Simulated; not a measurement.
# CuAl7N8, r2SCAN: a self-consistent calculation at fixed positions

Program: an electronic-structure code (development build), plane waves with its own PAW datasets. The cell is a crystal's, with a point defect. It was generated, and needn't be a real material.

## Input

Lengths are in Å, energies in eV and positions fractional. Keys for the starting density, mixing and convergence are left out.

```yaml
crystal:
  lattice:
    - [0.0, 4.3610499, 4.3610499]
    - [4.3610499, 0.0, 4.3610499]
    - [4.3610499, 4.3610499, 0.0]
  atoms:
    - { symbol: Cu, position: [0.0, 0.0, 0.0], spin: 1.0 }
    - { symbol: Al, position: [0.0, 0.0, 0.5] }
    - { symbol: Al, position: [0.0, 0.5, 0.0] }
    - { symbol: Al, position: [0.0, 0.5, 0.5] }
    - { symbol: Al, position: [0.5, 0.0, 0.0] }
    - { symbol: Al, position: [0.5, 0.0, 0.5] }
    - { symbol: Al, position: [0.5, 0.5, 0.0] }
    - { symbol: Al, position: [0.5, 0.5, 0.5] }
    - { symbol: "N", position: [0.132415217, 0.132415217, 0.132415217] }
    - { symbol: "N", position: [0.132415217, 0.132415217, 0.602754348] }
    - { symbol: "N", position: [0.132415217, 0.602754348, 0.132415217] }
    - { symbol: "N", position: [0.125, 0.625, 0.625] }
    - { symbol: "N", position: [0.602754348, 0.132415217, 0.132415217] }
    - { symbol: "N", position: [0.625, 0.125, 0.625] }
    - { symbol: "N", position: [0.625, 0.625, 0.125] }
    - { symbol: "N", position: [0.625, 0.625, 0.625] }
kpoints:
  mp_grid: { grid: [4, 4, 4], shift: [0.0, 0.0, 0.0] }
magnetization:
  spin_polarized: true
scf:
  occupations: { method: gaussian, width: 0.0346 }
hamiltonian:
  pseudopotentials: { kind: paw }
  xc: r2scan
basis:
  ecutwfc: 500
total_charge: -1
```

## Result

- Free energy: -13503.5104 eV per cell, -843.9694 eV per atom (its zero depends on the PAW datasets)
- Energy extrapolated to zero smearing: -13503.5084 eV per cell
- Valence electrons: 81
- k-points at the start of the run: 8
- Spin: collinear
- Total spin moment of the cell: about 1.0 μB

Electrons near each atom are the smooth valence density's integral over a sphere (radii in Å: Cu 1.40, Al 1.40, N 1.02). The spheres may overlap, only waves up to 11 Å⁻¹ are summed, and the values aren't ionic charges. The spin moments are the program's own, from other spheres that don't overlap.

| Atom | Electrons | Spin moment, μB |
|---|---|---|
| Cu 1 | 19.19 | 0.41 |
| Al 2 | 3.65 | 0.00 |
| Al 3 | 3.65 | 0.00 |
| Al 4 | 3.65 | 0.00 |
| Al 5 | 3.65 | 0.00 |
| Al 6 | 3.65 | 0.00 |
| Al 7 | 3.65 | 0.00 |
| Al 8 | 3.51 | 0.00 |
| N 9 | 5.19 | 0.11 |
| N 10 | 5.19 | 0.11 |
| N 11 | 5.19 | 0.11 |
| N 12 | 5.24 | 0.00 |
| N 13 | 5.19 | 0.11 |
| N 14 | 5.24 | 0.00 |
| N 15 | 5.24 | 0.00 |
| N 16 | 5.24 | 0.00 |

Long-wave Fourier components of the smooth valence density, as its integral over the cell times exp(-iG·r), in electrons:

| h k l | d, Å | Re | Im |
|---|---|---|---|
| 0 0 1 | 5.036 | 14.6 | -1.01 |
| 0 1 0 | 5.036 | 14.6 | -1.01 |
| 1 0 0 | 5.036 | 14.6 | -1.01 |
| 1 1 1 | 5.036 | 14.6 | 1.01 |
| 0 1 1 | 4.361 | 13.5 | 0.00 |
| 1 0 1 | 4.361 | 13.5 | 0.00 |
| 1 1 0 | 4.361 | 13.5 | 0.00 |
| 0 1 -1 | 3.084 | 14.3 | 0.00 |
| 1 0 -1 | 3.084 | 14.3 | 0.00 |
| 1 1 2 | 3.084 | 14.3 | 0.00 |
| 1 2 1 | 3.084 | 14.3 | 0.00 |
| 1 -1 0 | 3.084 | 14.3 | 0.00 |
| 2 1 1 | 3.084 | 14.3 | 0.00 |
| 0 1 2 | 2.630 | 13.3 | 0.36 |

This state isn't known to be the ground state.
